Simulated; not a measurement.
# InZnP, r2SCAN: a self-consistent calculation at fixed positions

Program: an electronic-structure code (development build), plane waves with its own PAW datasets. The cell is a known structure type with other elements put in, then strained and with its atoms displaced. It was generated, and needn't be a real material.

## Input

Lengths are in Å, energies in eV and positions fractional. Keys for the starting density, mixing and convergence are left out.

```yaml
crystal:
  lattice:
    - [0.001897, 3.158792, 3.162196]
    - [3.162237, -0.000908, 3.165002]
    - [3.160258, 3.159619, 0.00107]
  atoms:
    - { symbol: In, position: [0.709575, 0.81918, 0.709832] }
    - { symbol: Zn, position: [0.261733, 0.271464, 0.146298] }
    - { symbol: P, position: [0.005017, 0.95068, 0.070195] }
kpoints:
  mp_grid: { grid: [5, 5, 5], shift: [0.0, 0.5, 0.0] }
magnetization:
  spin_polarized: false
scf:
  occupations: { method: cold, width: 0.0287 }
  lower_state_search: "off"
hamiltonian:
  pseudopotentials: { kind: paw }
  xc: r2scan
basis:
  ecutwfc: 500
```

## Result

- Free energy: -9695.5319 eV per cell, -3231.8440 eV per atom (its zero depends on the PAW datasets)
- Energy extrapolated to zero smearing: -9695.5320 eV per cell
- Valence electrons: 30
- k-points at the start of the run: 63
- Spin: not polarised

Electrons near each atom are the smooth valence density's integral over a sphere (radii in Å: In 1.40, Zn 1.40, P 1.39). The spheres may overlap, only waves up to 11 Å⁻¹ are summed, and the values aren't ionic charges.

| Atom | Electrons |
|---|---|
| In 1 | 11.57 |
| Zn 2 | 11.20 |
| P 3 | 4.58 |

Long-wave Fourier components of the smooth valence density, as its integral over the cell times exp(-iG·r), in electrons:

| h k l | d, Å | Re | Im |
|---|---|---|---|
| 0 1 0 | 3.652 | 4.80 | -0.46 |
| 1 1 1 | 3.651 | -0.86 | -0.80 |
| 0 0 1 | 3.649 | 5.76 | 0.01 |
| 1 0 0 | 3.648 | -0.34 | -0.84 |
| 1 1 0 | 3.163 | -14.3 | 3.75 |
| 0 1 1 | 3.160 | -13.3 | -3.12 |
| 1 0 1 | 3.160 | -12.4 | -9.42 |
| 1 2 1 | 2.237 | 12.5 | 0.23 |
| 0 1 -1 | 2.236 | 9.66 | -8.05 |
| 2 1 1 | 2.235 | 12.4 | 4.16 |
| 1 -1 0 | 2.235 | 11.8 | 3.74 |
| 1 1 2 | 2.234 | 8.90 | 7.61 |
| 1 0 -1 | 2.234 | 11.3 | -4.38 |
| 1 2 0 | 1.908 | -0.42 | 2.25 |

This state isn't known to be the ground state.
